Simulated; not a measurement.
# SrTiO3, PBE: a self-consistent calculation at fixed positions

Program: an electronic-structure code (development build), plane waves with its own PAW datasets. The cell is strained, with displaced atoms. It was generated, and needn't be a real material.

## Input

Lengths are in Å, energies in eV and positions fractional. Keys for the starting density, mixing and convergence are left out.

```yaml
crystal:
  lattice:
    - [4.046668, 0.00218, 0.027178]
    - [0.00218, 4.006365, 0.06648]
    - [0.027178, 0.06648, 3.929341]
  atoms:
    - { symbol: Sr, position: [0.989511, 0.967049, 0.986961] }
    - { symbol: Ti, position: [0.501465, 0.511292, 0.486284] }
    - { symbol: O, position: [0.021681, 0.511655, 0.497556] }
    - { symbol: O, position: [0.498009, 0.022756, 0.508655] }
    - { symbol: O, position: [0.476252, 0.488202, 0.971126] }
kpoints:
  mp_grid: { grid: [5, 5, 5], shift: [0.0, 0.5, 0.5] }
magnetization:
  spin_polarized: false
scf:
  occupations: { method: fermi_dirac }
  lower_state_search: "off"
hamiltonian:
  pseudopotentials: { kind: paw }
  xc: pbe
basis:
  ecutwfc: 420
```

## Result

- Free energy: -7754.1125 eV per cell, -1550.8225 eV per atom (its zero depends on the PAW datasets)
- Energy extrapolated to zero smearing: -7754.1125 eV per cell
- Valence electrons: 40
- k-points at the start of the run: 63
- Spin: not polarised

Electrons near each atom are the smooth valence density's integral over a sphere (radii in Å: Sr 1.40, Ti 1.40, O 0.95). The spheres may overlap, only waves up to 11 Å⁻¹ are summed, and the values aren't ionic charges.

| Atom | Electrons |
|---|---|
| Sr 1 | 8.02 |
| Ti 2 | 11.76 |
| O 3 | 5.69 |
| O 4 | 5.69 |
| O 5 | 5.71 |

Long-wave Fourier components of the smooth valence density, as its integral over the cell times exp(-iG·r), in electrons:

| h k l | d, Å | Re | Im |
|---|---|---|---|
| 1 0 0 | 4.046 | -7.68 | -1.08 |
| 0 1 0 | 4.005 | -7.80 | 1.13 |
| 0 0 1 | 3.927 | -7.71 | 0.92 |
| 0 1 1 | 2.852 | 6.87 | 0.85 |
| 1 1 0 | 2.847 | 6.67 | 3.10 |
| 1 -1 0 | 2.845 | 6.80 | -0.26 |
| 1 0 1 | 2.838 | 6.98 | 0.09 |
| 1 0 -1 | 2.799 | 6.70 | 0.39 |
| 0 1 -1 | 2.758 | 6.49 | -0.06 |
| 1 1 1 | 2.343 | 7.95 | 1.14 |
| 1 -1 -1 | 2.320 | 8.26 | -0.49 |
| 1 -1 1 | 2.289 | 8.19 | 0.10 |
| 1 1 -1 | 2.270 | 8.07 | 0.56 |
| 2 0 0 | 2.023 | 16.2 | 0.36 |

This state isn't known to be the ground state.
